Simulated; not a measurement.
# O6Cr2, PBEsol with spin-orbit coupling: a self-consistent calculation at fixed positions

Program: an electronic-structure code (development build), plane waves with its own PAW datasets. The cell is strained, with displaced atoms. It was generated, and needn't be a real material.

## Input

Lengths are in Å, energies in eV and positions fractional. Keys for the starting density, mixing and convergence are left out.

```yaml
crystal:
  lattice:
    - [2.41187757, 4.35984104, 0.03232928]
    - [2.42841564, -4.36909672, 0.02917456]
    - [-0.0737558, -0.00211728, -5.87564091]
  atoms:
    - { symbol: O, position: [0.14345799, 0.45550569, 0.74805491] }
    - { symbol: O, position: [0.45774654, 0.14436302, 0.24922745] }
    - { symbol: Cr, position: [0.89696623, 0.09696886, 0.75259203], spin: 3, spin_axis: [-0.01255, -0.00036, -0.99992] }
    - { symbol: Cr, position: [0.09847669, 0.89504017, 0.2499586], spin: 3, spin_axis: [-0.01255, -0.00036, -0.99992] }
    - { symbol: O, position: [0.88453243, 0.88381731, 0.00238593] }
    - { symbol: O, position: [0.8805387, 0.88584452, 0.49994888] }
    - { symbol: O, position: [0.66243181, 0.20984532, 0.75249687] }
    - { symbol: O, position: [0.21114018, 0.65759049, 0.25226544] }
kpoints:
  mp_grid: { grid: [4, 4, 3], shift: [0.5, 0.5, 0.5] }
magnetization:
  noncollinear: true
  spin_orbit: true
scf:
  occupations: { method: fermi_dirac }
hamiltonian:
  pseudopotentials: { kind: paw_fr }
  xc: pbesol
basis:
  ecutwfc: 420
```

## Result

- Free energy: -10058.4827 eV per cell, -1257.3103 eV per atom (its zero depends on the PAW datasets)
- Energy extrapolated to zero smearing: -10058.4821 eV per cell
- Valence electrons: 64
- k-points at the start of the run: 48
- Spin: spinor wavefunctions, with every site's spin moment under 0.01 μB

Electrons near each atom are the smooth valence density's integral over a sphere (radii in Å: O 0.95, Cr 1.40). The spheres may overlap, only waves up to 11 Å⁻¹ are summed, and the values aren't ionic charges.

| Atom | Electrons |
|---|---|
| O 1 | 5.69 |
| O 2 | 5.69 |
| Cr 3 | 16.68 |
| Cr 4 | 16.58 |
| O 5 | 5.68 |
| O 6 | 5.66 |
| O 7 | 5.70 |
| O 8 | 5.67 |

Long-wave Fourier components of the smooth valence density, as its integral over the cell times exp(-iG·r), in electrons:

| h k l | d, Å | Re | Im |
|---|---|---|---|
| 0 0 1 | 5.874 | 0.16 | -0.09 |
| 1 -1 0 | 4.364 | 3.16 | 0.30 |
| 0 1 0 | 4.239 | 21.9 | 1.14 |
| 1 0 0 | 4.225 | 21.9 | 1.22 |
| 1 -1 -1 | 3.505 | 25.0 | -0.27 |
| 1 -1 1 | 3.502 | -24.8 | -0.04 |
| 0 1 -1 | 3.474 | -17.8 | 3.32 |
| 1 0 -1 | 3.467 | 18.0 | -3.53 |
| 0 1 1 | 3.403 | 18.0 | -3.63 |
| 1 0 1 | 3.394 | -17.6 | 3.83 |
| 0 0 2 | 2.937 | -26.6 | 0.26 |
| 1 -2 0 | 2.498 | 5.84 | -13.3 |
| 2 -1 0 | 2.489 | 5.72 | 13.5 |
| 0 1 -2 | 2.439 | -4.89 | 9.03 |

This state isn't known to be the ground state.
